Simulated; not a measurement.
# CaAu2Ge2, PBE: a self-consistent calculation at fixed positions

Program: an electronic-structure code (development build), plane waves with its own PAW datasets. The cell is disordered. It was generated, and needn't be a real material.

## Input

Lengths are in Å, energies in eV and positions fractional. Keys for the starting density, mixing and convergence are left out.

```yaml
crystal:
  lattice:
    - [4.776564, 0.651845, -0.088892]
    - [-0.029167, 5.660915, 0.021181]
    - [-0.114822, -0.377364, 3.937725]
  atoms:
    - { symbol: Ca, position: [0.977476, 0.108823, 0.293939] }
    - { symbol: Au, position: [0.539674, 0.772546, 0.263394] }
    - { symbol: Au, position: [0.101068, 0.60761, 0.542626] }
    - { symbol: Ge, position: [0.439861, 0.081268, 0.800942] }
    - { symbol: Ge, position: [0.637241, 0.463637, 0.729157] }
kpoints:
  mp_grid: { grid: [4, 3, 5], shift: [0.5, 0.0, 0.0] }
magnetization:
  spin_polarized: false
scf:
  occupations: { method: fermi_dirac }
  lower_state_search: "off"
hamiltonian:
  pseudopotentials: { kind: paw }
  xc: pbe
basis:
  ecutwfc: 420
```

## Result

- Free energy: -36706.6426 eV per cell, -7341.3285 eV per atom (its zero depends on the PAW datasets)
- Energy extrapolated to zero smearing: -36706.5952 eV per cell
- Valence electrons: 76
- k-points at the start of the run: 30
- Spin: not polarised

Electrons near each atom are the smooth valence density's integral over a sphere (radii in Å: Ca 1.40, Au 1.40, Ge 1.40). The spheres may overlap, only waves up to 11 Å⁻¹ are summed, and the values aren't ionic charges.

| Atom | Electrons |
|---|---|
| Ca 1 | 8.52 |
| Au 2 | 17.98 |
| Au 3 | 17.83 |
| Ge 4 | 12.94 |
| Ge 5 | 12.99 |

Long-wave Fourier components of the smooth valence density, as its integral over the cell times exp(-iG·r), in electrons:

| h k l | d, Å | Re | Im |
|---|---|---|---|
| 0 1 0 | 5.593 | -5.43 | 12.5 |
| 1 0 0 | 4.775 | -13.7 | 0.24 |
| 0 0 1 | 3.936 | -14.7 | 4.47 |
| 1 1 0 | 3.880 | -5.31 | -7.87 |
| 1 -1 0 | 3.426 | -9.17 | -0.32 |
| 0 1 -1 | 3.355 | -1.62 | 1.42 |
| 1 0 -1 | 3.113 | -13.7 | 10.6 |
| 0 1 1 | 3.098 | 24.8 | -18.3 |
| 1 0 1 | 2.967 | -10.0 | -2.14 |
| 1 1 -1 | 2.910 | 9.60 | -5.48 |
| 0 2 0 | 2.796 | 6.12 | -16.6 |
| 1 1 1 | 2.637 | -12.4 | -9.18 |
| 1 -1 1 | 2.606 | 34.5 | -10.8 |
| 1 -1 -1 | 2.563 | -21.2 | 5.54 |

This state isn't known to be the ground state.
